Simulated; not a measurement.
# CdF8FeSn, r2SCAN +U: a self-consistent calculation at fixed positions

Program: an electronic-structure code (development build), plane waves with its own PAW datasets. The cell is a stack of two films. It was generated, and needn't be a real material.

## Input

Lengths are in Å, energies in eV and positions fractional. Keys for the starting density, mixing and convergence are left out.

```yaml
crystal:
  lattice:
    - [4.592602, 0.205767, 0.092211]
    - [2.319063, 4.219045, 0.166029]
    - [0.166862, 0.263144, 8.660357]
  atoms:
    - { symbol: Cd, position: [0.867349, 0.471201, 0.127018] }
    - { symbol: F, position: [0.21034, 0.79418, 0.184712] }
    - { symbol: F, position: [0.531764, 0.135115, 0.05568] }
    - { symbol: F, position: [0.726035, 0.091053, 0.902121] }
    - { symbol: F, position: [0.503121, 0.19201, 0.350632] }
    - { symbol: F, position: [0.619268, 0.743793, 0.63029] }
    - { symbol: F, position: [0.247623, 0.729189, 0.938565] }
    - { symbol: F, position: [0.18141, 0.261529, 0.783978] }
    - { symbol: F, position: [0.072976, 0.717601, 0.51169] }
    - { symbol: Fe, position: [0.843753, 0.222058, 0.568394] }
    - { symbol: Sn, position: [0.482915, 0.903561, 0.930723] }
kpoints:
  mp_grid: { grid: [5, 5, 2], shift: [0.0, 0.5, 0.0] }
magnetization:
  spin_polarized: true
scf:
  occupations: { method: fermi_dirac }
hamiltonian:
  pseudopotentials: { kind: paw }
  xc: r2scan
  hubbard:
    projectors: all-electron-ortho-atomic
    sites: [{ species: Fe, l: d, u_eff: 2.1 }]
basis:
  ecutwfc: 500
```

## Result

- Free energy: -25255.2797 eV per cell, -2295.9345 eV per atom (its zero depends on the PAW datasets)
- Energy extrapolated to zero smearing: -25255.1981 eV per cell
- Valence electrons: 106
- k-points at the start of the run: 26
- Spin: collinear
- Total spin moment of the cell: about 5.7 μB

Electrons near each atom are the smooth valence density's integral over a sphere (radii in Å: Cd 1.40, F 0.96, Fe 1.40, Sn 1.40). The spheres may overlap, only waves up to 11 Å⁻¹ are summed, and the values aren't ionic charges. The spin moments are the program's own, from other spheres that don't overlap.

| Atom | Electrons | Spin moment, μB |
|---|---|---|
| Cd 1 | 18.48 | 0.07 |
| F 2 | 6.62 | 0.10 |
| F 3 | 6.97 | 0.28 |
| F 4 | 6.93 | 0.29 |
| F 5 | 6.55 | 0.25 |
| F 6 | 6.62 | 0.13 |
| F 7 | 6.94 | 0.05 |
| F 8 | 6.75 | 0.02 |
| F 9 | 6.58 | 0.27 |
| Fe 10 | 14.36 | 3.62 |
| Sn 11 | 14.49 | 0.01 |

Eigenvalues of the Hubbard occupation matrices (spin up; spin down):

- Fe 10 3d: 0.99 1.00 1.00 1.00 1.00; 0.01 0.03 0.03 0.10 0.93

Long-wave Fourier components of the smooth valence density, as its integral over the cell times exp(-iG·r), in electrons:

| h k l | d, Å | Re | Im |
|---|---|---|---|
| 0 0 1 | 8.644 | 17.7 | 2.65 |
| 0 0 2 | 4.322 | 19.8 | -15.0 |
| 0 1 0 | 4.106 | 5.20 | -4.98 |
| 1 1 0 | 4.091 | -2.66 | -8.19 |
| 1 0 0 | 3.925 | -0.14 | 11.9 |
| 0 1 1 | 3.794 | 3.04 | 19.1 |
| 1 1 1 | 3.791 | -10.8 | -6.83 |
| 0 1 -1 | 3.629 | 1.32 | -4.79 |
| 1 1 -1 | 3.612 | -16.9 | -6.35 |
| 1 0 1 | 3.581 | -10.5 | -9.00 |
| 1 0 -1 | 3.568 | -11.7 | -2.17 |
| 1 1 2 | 3.068 | -12.4 | 3.25 |
| 0 1 2 | 3.066 | 6.73 | 23.3 |
| 1 0 2 | 2.913 | 16.5 | -9.24 |

This state isn't known to be the ground state.
